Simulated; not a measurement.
# CuCoP2O7, r2SCAN: a self-consistent calculation at fixed positions

Program: an electronic-structure code (development build), plane waves with its own PAW datasets. The cell is strained, with displaced atoms. It was generated, and needn't be a real material.

## Input

Lengths are in Å, energies in eV and positions fractional. Keys for the starting density, mixing and convergence are left out.

```yaml
crystal:
  lattice:
    - [1.631411, -4.266441, -0.099607]
    - [2.535615, 2.250405, 4.32032]
    - [-2.691866, -2.125048, 4.370468]
  atoms:
    - { symbol: Cu, position: [0.7442, 0.912207, 0.512652] }
    - { symbol: Co, position: [0.720188, 0.289609, 0.911546] }
    - { symbol: P, position: [0.354676, 0.393132, 0.42204] }
    - { symbol: P, position: [0.126719, 0.818836, 0.015446] }
    - { symbol: O, position: [0.008679, 0.26285, 0.594651] }
    - { symbol: O, position: [0.489568, 0.268728, 0.242196] }
    - { symbol: O, position: [0.522442, 0.563791, 0.559612] }
    - { symbol: O, position: [0.210552, 0.552817, 0.137695] }
    - { symbol: O, position: [0.440377, 0.977889, 0.846289] }
    - { symbol: O, position: [0.942216, 0.665162, 0.889239] }
    - { symbol: O, position: [0.944809, 0.985059, 0.139179] }
kpoints:
  mp_grid: { grid: [4, 4, 4], shift: [0.0, 0.5, 0.5] }
magnetization:
  spin_polarized: false
scf:
  occupations: { method: fermi_dirac }
  lower_state_search: "off"
hamiltonian:
  pseudopotentials: { kind: paw }
  xc: r2scan
basis:
  ecutwfc: 500
```

## Result

- Free energy: -17258.2642 eV per cell, -1568.9331 eV per atom (its zero depends on the PAW datasets)
- Energy extrapolated to zero smearing: -17258.1673 eV per cell
- Valence electrons: 88
- k-points at the start of the run: 32
- Spin: not polarised

Electrons near each atom are the smooth valence density's integral over a sphere (radii in Å: Cu 1.40, Co 1.39, P 1.39, O 0.95). The spheres may overlap, only waves up to 11 Å⁻¹ are summed, and the values aren't ionic charges.

| Atom | Electrons |
|---|---|
| Cu 1 | 18.45 |
| Co 2 | 16.37 |
| P 3 | 8.72 |
| P 4 | 9.94 |
| O 5 | 5.83 |
| O 6 | 5.98 |
| O 7 | 5.93 |
| O 8 | 5.84 |
| O 9 | 5.94 |
| O 10 | 6.03 |
| O 11 | 5.84 |

Long-wave Fourier components of the smooth valence density, as its integral over the cell times exp(-iG·r), in electrons:

| h k l | d, Å | Re | Im |
|---|---|---|---|
| 0 0 1 | 5.242 | 1.23 | 6.68 |
| 0 1 0 | 5.109 | 6.39 | -5.54 |
| 0 1 1 | 4.341 | -6.92 | -7.73 |
| 1 0 0 | 4.315 | -1.87 | 23.1 |
| 1 -1 0 | 3.893 | -1.17 | 7.12 |
| 1 0 1 | 3.801 | -5.53 | -6.84 |
| 0 1 -1 | 3.222 | -9.35 | -9.86 |
| 1 -1 -1 | 3.137 | -26.8 | -14.0 |
| 1 -1 1 | 3.114 | -22.8 | -36.2 |
| 1 0 -1 | 3.002 | 15.2 | -5.74 |
| 1 1 1 | 2.989 | 27.5 | -4.64 |
| 1 1 0 | 2.910 | 5.90 | 17.6 |
| 0 1 2 | 2.667 | 12.5 | 6.01 |
| 0 0 2 | 2.621 | 18.6 | 1.85 |

This state isn't known to be the ground state.
